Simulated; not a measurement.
# Ru2GaAl, PBE: a self-consistent calculation at fixed positions

Program: an electronic-structure code (development build), plane waves with its own PAW datasets. The cell is a known structure type with other elements put in, then strained and with its atoms displaced. It was generated, and needn't be a real material.

## Input

Lengths are in Å, energies in eV and positions fractional. Keys for the starting density, mixing and convergence are left out.

```yaml
crystal:
  lattice:
    - [0.014968, 3.10812, 3.117636]
    - [3.086734, 0.027791, 3.104813]
    - [3.095091, 3.103654, 0.019434]
  atoms:
    - { symbol: Ru, position: [0.300295, 0.205374, 0.204128] }
    - { symbol: Ru, position: [0.734195, 0.72368, 0.845046] }
    - { symbol: Ga, position: [0.954453, 0.001541, 0.999727] }
    - { symbol: Al, position: [0.550789, 0.399593, 0.505467] }
kpoints:
  mp_grid: { grid: [5, 5, 5], shift: [0.0, 0.5, 0.5] }
magnetization:
  spin_polarized: false
scf:
  occupations: { method: fermi_dirac }
  lower_state_search: "off"
hamiltonian:
  pseudopotentials: { kind: paw }
  xc: pbe
basis:
  ecutwfc: 420
```

## Result

- Free energy: -16078.2598 eV per cell, -4019.5650 eV per atom (its zero depends on the PAW datasets)
- Energy extrapolated to zero smearing: -16078.2096 eV per cell
- Valence electrons: 48
- k-points at the start of the run: 63
- Spin: not polarised

Electrons near each atom are the smooth valence density's integral over a sphere (radii in Å: Ru 1.40, Ga 1.40, Al 1.40). The spheres may overlap, only waves up to 11 Å⁻¹ are summed, and the values aren't ionic charges.

| Atom | Electrons |
|---|---|
| Ru 1 | 15.27 |
| Ru 2 | 15.37 |
| Ga 3 | 12.54 |
| Al 4 | 2.56 |

Long-wave Fourier components of the smooth valence density, as its integral over the cell times exp(-iG·r), in electrons:

| h k l | d, Å | Re | Im |
|---|---|---|---|
| 1 1 1 | 3.595 | 2.13 | 2.72 |
| 1 0 0 | 3.571 | 4.00 | 3.61 |
| 0 0 1 | 3.565 | 18.5 | -1.43 |
| 0 1 0 | 3.552 | 10.4 | -0.36 |
| 1 1 0 | 3.101 | -10.1 | 0.51 |
| 1 0 1 | 3.092 | -9.27 | 7.49 |
| 0 1 1 | 3.083 | -7.68 | -0.88 |
| 2 1 1 | 2.201 | 19.4 | 1.99 |
| 1 1 2 | 2.192 | 16.7 | 0.14 |
| 1 2 1 | 2.189 | 19.3 | 4.21 |
| 1 0 -1 | 2.184 | 17.5 | 2.58 |
| 0 1 -1 | 2.178 | 18.6 | 4.32 |
| 1 -1 0 | 2.175 | 19.0 | -1.94 |
| 2 2 1 | 1.876 | 7.14 | 3.64 |

This state isn't known to be the ground state.
